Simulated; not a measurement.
# O10I2Bi2Ba2OsK2H4, r2SCAN: a self-consistent calculation at fixed positions

Program: an electronic-structure code (development build), plane waves with its own PAW datasets. The cell is a stack of two films. It was generated, and needn't be a real material.

## Input

Lengths are in Å, energies in eV and positions fractional. Keys for the starting density, mixing and convergence are left out.

```yaml
crystal:
  lattice:
    - [5.756632, -0.034078, 0.005941]
    - [2.841746, 6.086086, -0.02258]
    - [0.01156, -0.046326, 11.10017]
  atoms:
    - { symbol: O, position: [0.893824, 0.890058, 0.512491] }
    - { symbol: O, position: [0.356343, 0.907988, 0.218714] }
    - { symbol: O, position: [0.383053, 0.890052, 0.527698] }
    - { symbol: O, position: [0.882545, 0.900698, 0.227504] }
    - { symbol: I, position: [0.348722, 0.399127, 0.377158] }
    - { symbol: I, position: [0.866093, 0.396075, 0.064547] }
    - { symbol: Bi, position: [0.681284, 0.785767, 0.377583] }
    - { symbol: Bi, position: [0.548553, 0.038028, 0.075491] }
    - { symbol: Ba, position: [0.002737, 0.110975, 0.368673] }
    - { symbol: Ba, position: [0.239862, 0.689641, 0.074929] }
    - { symbol: Os, position: [0.242761, 0.011901, 0.778973], spin: 2.0 }
    - { symbol: K, position: [0.573999, 0.374674, 0.687993] }
    - { symbol: K, position: [0.930606, 0.632403, 0.871937] }
    - { symbol: O, position: [0.091235, 0.294905, 0.717772] }
    - { symbol: O, position: [0.40382, 0.717218, 0.85069] }
    - { symbol: O, position: [0.434578, 0.141602, 0.869486] }
    - { symbol: O, position: [0.921717, 0.13752, 0.873161] }
    - { symbol: O, position: [0.021182, 0.881119, 0.697808] }
    - { symbol: O, position: [0.573021, 0.859417, 0.686295] }
    - { symbol: H, position: [0.520899, 0.182621, 0.914709] }
    - { symbol: H, position: [0.758165, 0.195783, 0.918618] }
    - { symbol: H, position: [0.959384, 0.791773, 0.645456] }
    - { symbol: H, position: [0.706888, 0.825723, 0.647676] }
kpoints:
  mp_grid: { grid: [4, 3, 2], shift: [0.0, 0.5, 0.0] }
magnetization:
  spin_polarized: true
scf:
  occupations: { method: fermi_dirac, width: 0.0758 }
hamiltonian:
  pseudopotentials: { kind: paw }
  xc: r2scan
basis:
  ecutwfc: 500
```

## Result

- Free energy: -72031.9567 eV per cell, -3131.8242 eV per atom (its zero depends on the PAW datasets)
- Energy extrapolated to zero smearing: -72031.9203 eV per cell
- Valence electrons: 182
- k-points at the start of the run: 14
- Spin: collinear
- Total spin moment of the cell: about 0.1 μB

Electrons near each atom are the smooth valence density's integral over a sphere (radii in Å: O 0.95, I 1.40, Bi 1.40, Ba 1.40, Os 1.40, K 1.40, H 0.66). The spheres may overlap, only waves up to 11 Å⁻¹ are summed, and the values aren't ionic charges. The spin moments are the program's own, from other spheres that don't overlap.

| Atom | Electrons | Spin moment, μB |
|---|---|---|
| O 1 | 5.58 | -0.07 |
| O 2 | 5.62 | -0.03 |
| O 3 | 5.41 | -0.67 |
| O 4 | 5.63 | -0.02 |
| I 5 | 15.15 | -0.03 |
| I 6 | 15.23 | -0.03 |
| Bi 7 | 12.66 | 0.00 |
| Bi 8 | 12.72 | -0.05 |
| Ba 9 | 7.49 | -0.01 |
| Ba 10 | 7.44 | -0.01 |
| Os 11 | 15.24 | 0.77 |
| K 12 | 7.82 | 0.00 |
| K 13 | 7.96 | -0.01 |
| O 14 | 5.63 | 0.24 |
| O 15 | 5.63 | 0.11 |
| O 16 | 6.09 | 0.01 |
| O 17 | 5.89 | 0.05 |
| O 18 | 5.81 | -0.01 |
| O 19 | 5.98 | -0.03 |
| H 20 | 1.54 | 0.00 |
| H 21 | 1.00 | 0.00 |
| H 22 | 0.98 | 0.00 |
| H 23 | 1.51 | 0.00 |

Long-wave Fourier components of the smooth valence density, as its integral over the cell times exp(-iG·r), in electrons:

| h k l | d, Å | Re | Im |
|---|---|---|---|
| 0 0 1 | 11.100 | 9.89 | 6.45 |
| 0 1 0 | 6.103 | 28.8 | 6.15 |
| 0 0 2 | 5.550 | -11.7 | 14.5 |
| 0 1 -1 | 5.367 | -7.06 | -20.8 |
| 0 1 1 | 5.329 | -0.56 | -1.42 |
| 1 0 0 | 5.230 | -5.77 | -3.34 |
| 1 1 0 | 5.183 | -11.2 | -9.77 |
| 1 0 1 | 4.741 | 17.2 | 9.60 |
| 1 0 -1 | 4.722 | -5.33 | -0.05 |
| 1 1 -1 | 4.699 | -18.1 | -18.5 |
| 1 1 1 | 4.693 | 13.7 | -7.57 |
| 0 1 -2 | 4.123 | -16.2 | 1.75 |
| 0 1 2 | 4.089 | -12.2 | -5.37 |
| 1 0 2 | 3.817 | 9.50 | 14.8 |

This state isn't known to be the ground state.
